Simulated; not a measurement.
# KO2Cr, r2SCAN0: a self-consistent calculation at fixed positions

Program: an electronic-structure code (development build), plane waves with its own PAW datasets. The cell matches entry 1534559 of the Crystallography Open Database, at 0.976 times its volume per atom.

## Input

Lengths are in Å, energies in eV and positions fractional. Keys for the starting density, mixing and convergence are left out.

```yaml
crystal:
  lattice:
    - [1.50974154, 0.87165326, 5.9155679]
    - [-1.50974154, 0.87165326, 5.9155679]
    - [0.0, -1.74330652, 5.9155679]
  atoms:
    - { symbol: K, position: [0.0, 0.0, 0.0] }
    - { symbol: O, position: [0.2241, 0.2241, 0.2241] }
    - { symbol: O, position: [0.7759, 0.7759, 0.7759] }
    - { symbol: Cr, position: [0.5, 0.5, 0.5], spin: 3.0 }
kpoints:
  mp_grid: { grid: [4, 4, 4], shift: [0, 0, 0] }
magnetization:
  spin_polarized: true
scf:
  occupations: { method: fermi_dirac }
hamiltonian:
  pseudopotentials: { kind: paw }
  xc: r2scan0
basis:
  ecutwfc: 500
```

## Result

The hybrid ran on the mesh above. Its free energy and density were then corrected to a 7×7×7 mesh, by adding the change that an r2SCAN run showed between the two meshes.

- Free energy: -6063.5597 eV per cell, -1515.8899 eV per atom (its zero depends on the PAW datasets)
- Valence electrons: 35
- k-points at the start of the run: 13
- Spin: collinear
- Total spin moment of the cell: about 3.0 μB

Electrons near each atom are the smooth valence density's integral over a sphere (radii in Å: K 1.40, O 0.95, Cr 1.40). The spheres may overlap, only waves up to 11 Å⁻¹ are summed, and the values aren't ionic charges. The spin moments are the program's own, from other spheres that don't overlap.

| Atom | Electrons | Spin moment, μB |
|---|---|---|
| K 1 | 8.00 | 0.00 |
| O 2 | 5.81 | 0.02 |
| O 3 | 5.81 | 0.02 |
| Cr 4 | 13.86 | 2.52 |

Long-wave Fourier components of the smooth valence density, as its integral over the cell times exp(-iG·r), in electrons:

| h k l | d, Å | Re | Im |
|---|---|---|---|
| 1 1 1 | 5.916 | -10.2 | 0.00 |
| 2 2 2 | 2.958 | 8.93 | 0.00 |
| 0 0 1 | 2.587 | -2.67 | 0.00 |
| 0 1 0 | 2.587 | -2.67 | 0.00 |
| 1 0 0 | 2.587 | -2.67 | 0.00 |
| 1 1 0 | 2.508 | 4.76 | 0.00 |
| 0 1 1 | 2.508 | 4.76 | 0.00 |
| 1 0 1 | 2.508 | 4.76 | 0.00 |
| 1 1 2 | 2.253 | 16.8 | 0.00 |
| 1 2 1 | 2.253 | 16.8 | 0.00 |
| 2 1 1 | 2.253 | 16.8 | 0.00 |
| 2 2 1 | 2.105 | 0.96 | 0.00 |
| 2 1 2 | 2.105 | 0.96 | 0.00 |
| 1 2 2 | 2.105 | 0.96 | 0.00 |

This state isn't known to be the ground state. A hybrid can settle in a wrong state on a partly filled d or f shell, so these values are doubtful.
